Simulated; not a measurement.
# Ta2Se4, a composed functional: a self-consistent calculation at fixed positions

Program: an electronic-structure code (development build), plane waves with its own PAW datasets. The cell is a known structure type with other elements put in, at an estimated volume. It was generated, and needn't be a real material.

## Input

Lengths are in Å, energies in eV and positions fractional. Keys for the starting density, mixing and convergence are left out.

```yaml
crystal:
  lattice:
    - [3.47127, 0.0, 0.0]
    - [-1.735635, 3.006209, 0.0]
    - [0.0, 0.0, 12.646639]
  atoms:
    - { symbol: Ta, position: [0.0, 0.0, 0.25] }
    - { symbol: Ta, position: [0.0, 0.0, 0.75] }
    - { symbol: Se, position: [0.3333, 0.6667, 0.384] }
    - { symbol: Se, position: [0.6666, 0.3333, 0.884] }
    - { symbol: Se, position: [0.3333, 0.6667, 0.116] }
    - { symbol: Se, position: [0.6667, 0.3334, 0.616] }
kpoints:
  mp_grid: { grid: [4, 4, 1], shift: [0, 0, 0] }
magnetization:
  spin_polarized: false
scf:
  occupations: { method: fermi_dirac }
hamiltonian:
  pseudopotentials: { kind: paw }
  xc:
    exchange: hjs_pbesol
    correlation: pbesol
    exx: { coeff: 0.284, omega: 0.212 }
basis:
  ecutwfc: 420
```

## Result

The hybrid ran on the mesh above. Its free energy and density were then corrected to a 6×6×2 mesh, by adding the change that a PBEsol run showed between the two meshes.

- Free energy: -41454.6211 eV per cell, -6909.1035 eV per atom (its zero depends on the PAW datasets)
- Valence electrons: 90
- k-points at the start of the run: 7
- Spin: not polarised

Electrons near each atom are the smooth valence density's integral over a sphere (radii in Å: Ta 1.40, Se 1.40). The spheres may overlap, only waves up to 11 Å⁻¹ are summed, and the values aren't ionic charges.

| Atom | Electrons |
|---|---|
| Ta 1 | 11.12 |
| Ta 2 | 11.12 |
| Se 3 | 15.13 |
| Se 4 | 15.13 |
| Se 5 | 15.13 |
| Se 6 | 15.13 |

Long-wave Fourier components of the smooth valence density, as its integral over the cell times exp(-iG·r), in electrons:

| h k l | d, Å | Re | Im |
|---|---|---|---|
| 0 0 2 | 6.323 | -15.1 | 0.00 |
| 0 0 4 | 3.162 | -30.2 | 0.00 |
| 0 1 0 | 3.006 | -8.82 | 0.00 |
| 1 0 0 | 3.006 | -8.82 | 0.00 |
| 1 -1 0 | 3.006 | -8.83 | -0.01 |
| 0 1 1 | 2.925 | 24.7 | -0.01 |
| 0 1 -1 | 2.925 | -24.7 | 0.00 |
| 1 0 1 | 2.925 | -24.7 | -0.01 |
| 1 0 -1 | 2.925 | 24.7 | 0.00 |
| 1 -1 1 | 2.925 | 24.7 | 0.01 |
| 1 -1 -1 | 2.925 | -24.7 | -0.01 |
| 0 1 2 | 2.715 | -13.6 | 0.01 |
| 0 1 -2 | 2.715 | -13.6 | -0.01 |
| 1 0 2 | 2.715 | -13.6 | -0.01 |

This state isn't known to be the ground state.
